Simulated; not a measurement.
# BaNd2NiF5, r2SCAN: a self-consistent calculation at fixed positions

Program: an electronic-structure code (development build), plane waves with its own PAW datasets. The cell is a known structure type with other elements put in, at an estimated volume. It was generated, and needn't be a real material.

## Input

Lengths are in Å, energies in eV and positions fractional. Keys for the starting density, mixing and convergence are left out.

```yaml
crystal:
  lattice:
    - [0.0, 6.15099098, 0.0]
    - [3.97035501, 0.0, 0.0]
    - [1.98517751, 3.07549599, -6.03952287]
  atoms:
    - { symbol: Ba, position: [0.0, 0.0, 0.0] }
    - { symbol: Nd, position: [0.7023, 0.2023, 0.5954] }
    - { symbol: Nd, position: [0.2977, 0.7977, 0.4046] }
    - { symbol: Ni, position: [0.5, 0.5, 0.0] }
    - { symbol: F, position: [0.112, 0.356, 0.288] }
    - { symbol: F, position: [0.6, 0.356, 0.288] }
    - { symbol: F, position: [0.888, 0.644, 0.712] }
    - { symbol: F, position: [0.4, 0.644, 0.712] }
    - { symbol: F, position: [0.5, 0.0, 0.0] }
kpoints:
  mp_grid: { grid: [4, 5, 3], shift: [0.0, 0.5, 0.5] }
magnetization:
  spin_polarized: false
scf:
  occupations: { method: gaussian, width: 0.1142 }
  lower_state_search: standard
hamiltonian:
  pseudopotentials: { kind: paw }
  xc: r2scan
basis:
  ecutwfc: 500
```

## Result

- Free energy: -30551.8685 eV per cell, -3394.6521 eV per atom (its zero depends on the PAW datasets)
- Energy extrapolated to zero smearing: -30551.7472 eV per cell
- Valence electrons: 91
- k-points at the start of the run: 31
- Spin: not polarised

Electrons near each atom are the smooth valence density's integral over a sphere (radii in Å: Ba 1.40, Nd 1.40, Ni 1.38, F 0.96). The spheres may overlap, only waves up to 11 Å⁻¹ are summed, and the values aren't ionic charges.

| Atom | Electrons |
|---|---|
| Ba 1 | 7.39 |
| Nd 2 | 11.58 |
| Nd 3 | 11.58 |
| Ni 4 | 17.69 |
| F 5 | 6.73 |
| F 6 | 6.73 |
| F 7 | 6.73 |
| F 8 | 6.73 |
| F 9 | 6.79 |

Long-wave Fourier components of the smooth valence density, as its integral over the cell times exp(-iG·r), in electrons:

| h k l | d, Å | Re | Im |
|---|---|---|---|
| 0 0 1 | 6.040 | 5.66 | 0.00 |
| 1 0 0 | 5.481 | -23.0 | 0.00 |
| 1 0 1 | 5.481 | -23.0 | 0.00 |
| 0 1 0 | 3.772 | -14.2 | 0.00 |
| 0 1 1 | 3.772 | -14.2 | 0.00 |
| 1 0 2 | 3.369 | -3.61 | 0.00 |
| 1 0 -1 | 3.369 | -3.61 | 0.00 |
| 1 1 1 | 3.336 | -1.08 | 0.00 |
| 1 -1 0 | 3.336 | -1.08 | 0.00 |
| 2 0 1 | 3.075 | 14.7 | 0.00 |
| 0 0 2 | 3.020 | 7.94 | 0.00 |
| 1 1 0 | 2.920 | 21.8 | 0.00 |
| 1 -1 1 | 2.920 | 21.8 | 0.00 |
| 1 1 2 | 2.920 | 21.8 | 0.00 |

This state isn't known to be the ground state.
